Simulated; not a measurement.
# F6IrRb2, a composed functional: a self-consistent calculation at fixed positions

Program: an electronic-structure code (development build), plane waves with its own PAW datasets. The cell is a known structure type with other elements put in, at an estimated volume. It was generated, and needn't be a real material.

## Input

Lengths are in Å, energies in eV and positions fractional. Keys for the starting density, mixing and convergence are left out.

```yaml
crystal:
  lattice:
    - [0.0, 4.329493, 4.329493]
    - [4.329493, 0.0, 4.329493]
    - [4.329493, 4.329493, 0.0]
  atoms:
    - { symbol: F, position: [0.798, 0.202, 0.202] }
    - { symbol: F, position: [0.202, 0.798, 0.202] }
    - { symbol: F, position: [0.202, 0.798, 0.798] }
    - { symbol: F, position: [0.798, 0.202, 0.798] }
    - { symbol: F, position: [0.202, 0.202, 0.798] }
    - { symbol: F, position: [0.798, 0.798, 0.202] }
    - { symbol: Ir, position: [0.0, 0.0, 0.0] }
    - { symbol: Rb, position: [0.25, 0.25, 0.25] }
    - { symbol: Rb, position: [0.75, 0.75, 0.75] }
kpoints:
  mp_grid: { grid: [4, 4, 4], shift: [0.0, 0.0, 0.0] }
magnetization:
  spin_polarized: false
scf:
  occupations: { method: fermi_dirac }
  lower_state_search: "off"
hamiltonian:
  pseudopotentials: { kind: paw }
  xc: { exchange: { pbe: 0.86, slater: 0.14 }, correlation: vwn5 }
basis:
  ecutwfc: 420
```

## Result

- Free energy: -23441.4116 eV per cell, -2604.6013 eV per atom (its zero depends on the PAW datasets)
- Energy extrapolated to zero smearing: -23441.2815 eV per cell
- Valence electrons: 77
- k-points at the start of the run: 8
- Spin: not polarised

Electrons near each atom are the smooth valence density's integral over a sphere (radii in Å: F 0.96, Ir 1.40, Rb 1.40). The spheres may overlap, only waves up to 11 Å⁻¹ are summed, and the values aren't ionic charges.

| Atom | Electrons |
|---|---|
| F 1 | 6.90 |
| F 2 | 6.90 |
| F 3 | 6.90 |
| F 4 | 6.90 |
| F 5 | 6.90 |
| F 6 | 6.90 |
| Ir 7 | 19.26 |
| Rb 8 | 7.45 |
| Rb 9 | 7.45 |

Long-wave Fourier components of the smooth valence density, as the integral over the cell of the density times exp(-iG·r), in electrons:

| h k l | d, Å | Re | Im |
|---|---|---|---|
| 0 0 1 | 4.999 | 25.0 | 0.00 |
| 0 1 0 | 4.999 | 25.0 | 0.00 |
| 1 0 0 | 4.999 | 25.0 | 0.00 |
| 1 1 1 | 4.999 | 25.0 | 0.00 |
| 0 1 1 | 4.330 | 15.6 | 0.00 |
| 1 0 1 | 4.330 | 15.6 | 0.00 |
| 1 1 0 | 4.330 | 15.6 | 0.00 |
| 0 1 -1 | 3.061 | 11.3 | 0.00 |
| 1 0 -1 | 3.061 | 11.3 | 0.00 |
| 1 1 2 | 3.061 | 11.3 | 0.00 |
| 1 2 1 | 3.061 | 11.3 | 0.00 |
| 1 -1 0 | 3.061 | 11.3 | 0.00 |
| 2 1 1 | 3.061 | 11.3 | 0.00 |
| 0 1 2 | 2.611 | 6.56 | 0.00 |

This state isn't known to be the ground state.
